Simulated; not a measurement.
# Cl, a composed functional: a self-consistent calculation at fixed positions

Program: an electronic-structure code (development build), plane waves with its own PAW datasets. The system is an isolated atom, molecule or cluster in a periodic box.

## Input

Lengths are in Å, energies in eV and positions fractional. Keys for the starting density, mixing and convergence are left out.

```yaml
crystal:
  lattice:
    - [10.71506, 0.0, 0.0]
    - [0.0, 11.03965, 0.0]
    - [0.0, 0.0, 10.879499]
  atoms:
    - { symbol: Cl, position: [0.5, 0.5, 0.5], spin: 1.0 }
kpoints:
  mp_grid: { grid: [1, 1, 1], shift: [0.0, 0.0, 0.0] }
magnetization:
  spin_polarized: true
scf:
  occupations: { method: gaussian, width: 0.067 }
hamiltonian:
  pseudopotentials: { kind: paw }
  xc: { exchange: rpw86, correlation: pbe }
basis:
  ecutwfc: 420
```

## Result

- Free energy: -1093.6461 eV per cell, -1093.6461 eV per atom (its zero depends on the PAW datasets)
- Energy extrapolated to zero smearing: -1093.6461 eV per cell
- Valence electrons: 7
- k-points at the start of the run: 1
- Spin: collinear
- Total spin moment of the cell: about 1.0 μB

Electrons near each atom are the smooth valence density's integral over a sphere (radii in Å: Cl 1.28). The spheres may overlap, only waves up to 11 Å⁻¹ are summed, and the values aren't ionic charges. The spin moments are the program's own, from other spheres that don't overlap.

| Atom | Electrons | Spin moment, μB |
|---|---|---|
| Cl 1 | 5.81 | 1.00 |

Long-wave Fourier components of the smooth valence density, as its integral over the cell times exp(-iG·r), in electrons:

| h k l | d, Å | Re | Im |
|---|---|---|---|
| 0 1 0 | 11.040 | -6.60 | 0.00 |
| 0 0 1 | 10.880 | -6.59 | 0.00 |
| 1 0 0 | 10.715 | -6.64 | 0.00 |
| 0 1 1 | 7.749 | 6.21 | 0.00 |
| 0 1 -1 | 7.749 | 6.21 | 0.00 |
| 1 1 0 | 7.689 | 6.27 | 0.00 |
| 1 -1 0 | 7.689 | 6.27 | 0.00 |
| 1 0 1 | 7.634 | 6.25 | 0.00 |
| 1 0 -1 | 7.634 | 6.25 | 0.00 |
| 1 1 1 | 6.279 | -5.90 | 0.00 |
| 1 1 -1 | 6.279 | -5.90 | 0.00 |
| 1 -1 1 | 6.279 | -5.90 | 0.00 |
| 1 -1 -1 | 6.279 | -5.90 | 0.00 |
| 0 2 0 | 5.520 | 5.54 | 0.00 |

This state isn't known to be the ground state.
